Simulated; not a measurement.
# ClLuFO3Bi2, Hartree-Fock: a self-consistent calculation at fixed positions

Program: an electronic-structure code (development build), plane waves with its own PAW datasets. The cell is a crystal's, with a point defect. It was generated, and needn't be a real material.

## Input

Lengths are in Å, energies in eV and positions fractional. Keys for the starting density, mixing and convergence are left out.

```yaml
crystal:
  lattice:
    - [3.971023, 0.024764, -0.016968]
    - [0.024764, 4.027243, -0.003787]
    - [-0.039305, -0.008771, 9.226763]
  atoms:
    - { symbol: Cl, position: [0.962295, 0.997415, 0.502039] }
    - { symbol: Lu, position: [0.006708, 0.982763, 0.008541] }
    - { symbol: F, position: [0.48423, 0.974217, 0.841669] }
    - { symbol: O, position: [0.999182, 0.502259, 0.840775] }
    - { symbol: O, position: [0.511729, 0.017041, 0.160622] }
    - { symbol: O, position: [0.010702, 0.491163, 0.160719] }
    - { symbol: Bi, position: [0.502724, 0.501893, 0.718273] }
    - { symbol: Bi, position: [0.513377, 0.480971, 0.277487] }
kpoints:
  mp_grid: { grid: [3, 3, 1], shift: [0, 0, 0] }
magnetization:
  spin_polarized: false
scf:
  occupations: { method: fermi_dirac }
hamiltonian:
  pseudopotentials: { kind: paw }
  xc: hf
basis:
  ecutwfc: 420
```

## Result

The hybrid ran on the mesh above. Its free energy and density were then corrected to a 5×5×2 mesh, by adding the change that a PBE run showed between the two meshes.

- Free energy: -42675.7049 eV per cell, -5334.4631 eV per atom (its zero depends on the PAW datasets)
- Valence electrons: 87
- k-points at the start of the run: 5
- Spin: not polarised

Electrons near each atom are the smooth valence density's integral over a sphere (radii in Å: Cl 1.28, Lu 1.40, F 0.96, O 0.95, Bi 1.40). The spheres may overlap, only waves up to 11 Å⁻¹ are summed, and the values aren't ionic charges.

| Atom | Electrons |
|---|---|
| Cl 1 | 6.26 |
| Lu 2 | 22.44 |
| F 3 | 6.88 |
| O 4 | 5.76 |
| O 5 | 5.81 |
| O 6 | 5.80 |
| Bi 7 | 12.54 |
| Bi 8 | 12.50 |

Long-wave Fourier components of the smooth valence density, as its integral over the cell times exp(-iG·r), in electrons:

| h k l | d, Å | Re | Im |
|---|---|---|---|
| 0 0 1 | 9.226 | 25.0 | -0.51 |
| 0 0 2 | 4.613 | -3.88 | -1.99 |
| 0 1 0 | 4.027 | 5.20 | 1.36 |
| 1 0 0 | 3.971 | 3.60 | 0.74 |
| 0 1 -1 | 3.693 | 20.8 | 2.58 |
| 0 1 1 | 3.688 | 15.6 | 1.77 |
| 1 0 -1 | 3.659 | 16.4 | -0.57 |
| 1 0 1 | 3.636 | 18.5 | -4.03 |
| 0 0 3 | 3.075 | 2.23 | -1.78 |
| 0 1 -2 | 3.037 | 35.9 | 3.50 |
| 0 1 2 | 3.031 | 33.9 | 1.86 |
| 1 0 -2 | 3.022 | 35.2 | 1.99 |
| 1 0 2 | 2.997 | 35.4 | -2.83 |
| 1 1 0 | 2.845 | 16.1 | 1.48 |

This state isn't known to be the ground state.
